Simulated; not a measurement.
# Fe6Na2Bi2, r2SCAN: a self-consistent calculation at fixed positions

Program: an electronic-structure code (development build), plane waves with its own PAW datasets. The cell is a known structure type with other elements put in, at an estimated volume. It was generated, and needn't be a real material.

## Input

Lengths are in Å, energies in eV and positions fractional. Keys for the starting density, mixing and convergence are left out.

```yaml
crystal:
  lattice:
    - [2.87126, 4.973167, 0.0]
    - [-2.87126, 4.973167, 0.0]
    - [-2.87126, 1.657719, 5.515298]
  atoms:
    - { symbol: Fe, position: [0.436, 0.758, 0.288] }
    - { symbol: Fe, position: [0.806, 0.148, 0.288] }
    - { symbol: Fe, position: [0.046, 0.518, 0.288] }
    - { symbol: Fe, position: [0.564, 0.242, 0.712] }
    - { symbol: Fe, position: [0.194, 0.852, 0.712] }
    - { symbol: Fe, position: [0.954, 0.482, 0.712] }
    - { symbol: Na, position: [0.36, 0.28, 0.08] }
    - { symbol: Na, position: [0.64, 0.72, 0.92] }
    - { symbol: Bi, position: [0.16, 0.68, 0.48] }
    - { symbol: Bi, position: [0.84, 0.32, 0.52] }
kpoints:
  mp_grid: { grid: [4, 4, 3], shift: [0.0, 0.0, 0.0] }
magnetization:
  spin_polarized: false
scf:
  occupations: { method: fermi_dirac }
  lower_state_search: "off"
hamiltonian:
  pseudopotentials: { kind: paw }
  xc: r2scan
basis:
  ecutwfc: 500
```

## Result

- Free energy: -54678.9251 eV per cell, -5467.8925 eV per atom (its zero depends on the PAW datasets)
- Energy extrapolated to zero smearing: -54678.5508 eV per cell
- Valence electrons: 144
- k-points at the start of the run: 26
- Spin: not polarised

Electrons near each atom are the smooth valence density's integral over a sphere (radii in Å: Fe 1.40, Na 1.40, Bi 1.40). The spheres may overlap, only waves up to 11 Å⁻¹ are summed, and the values aren't ionic charges.

| Atom | Electrons |
|---|---|
| Fe 1 | 16.39 |
| Fe 2 | 16.39 |
| Fe 3 | 16.39 |
| Fe 4 | 16.39 |
| Fe 5 | 16.39 |
| Fe 6 | 16.39 |
| Na 7 | 8.72 |
| Na 8 | 8.72 |
| Bi 9 | 14.64 |
| Bi 10 | 14.64 |

Long-wave Fourier components of the smooth valence density, as its integral over the cell times exp(-iG·r), in electrons:

| h k l | d, Å | Re | Im |
|---|---|---|---|
| 0 0 1 | 5.515 | -30.4 | 0.00 |
| 0 1 1 | 4.763 | 13.0 | 0.00 |
| 1 0 0 | 4.763 | 13.0 | 0.00 |
| 1 1 0 | 4.763 | 13.0 | 0.00 |
| 0 1 0 | 4.262 | -21.2 | 0.00 |
| 1 0 -1 | 4.262 | -21.2 | 0.00 |
| 1 1 1 | 4.262 | -21.2 | 0.00 |
| 1 1 -1 | 3.180 | -19.4 | 0.00 |
| 0 1 2 | 3.180 | -19.4 | 0.00 |
| 1 0 1 | 3.180 | -19.4 | 0.00 |
| 1 2 1 | 2.871 | -3.09 | 0.00 |
| 2 1 0 | 2.871 | -3.09 | 0.00 |
| 1 -1 -1 | 2.871 | -3.09 | 0.00 |
| 0 0 2 | 2.758 | -37.3 | 0.00 |

This state isn't known to be the ground state.
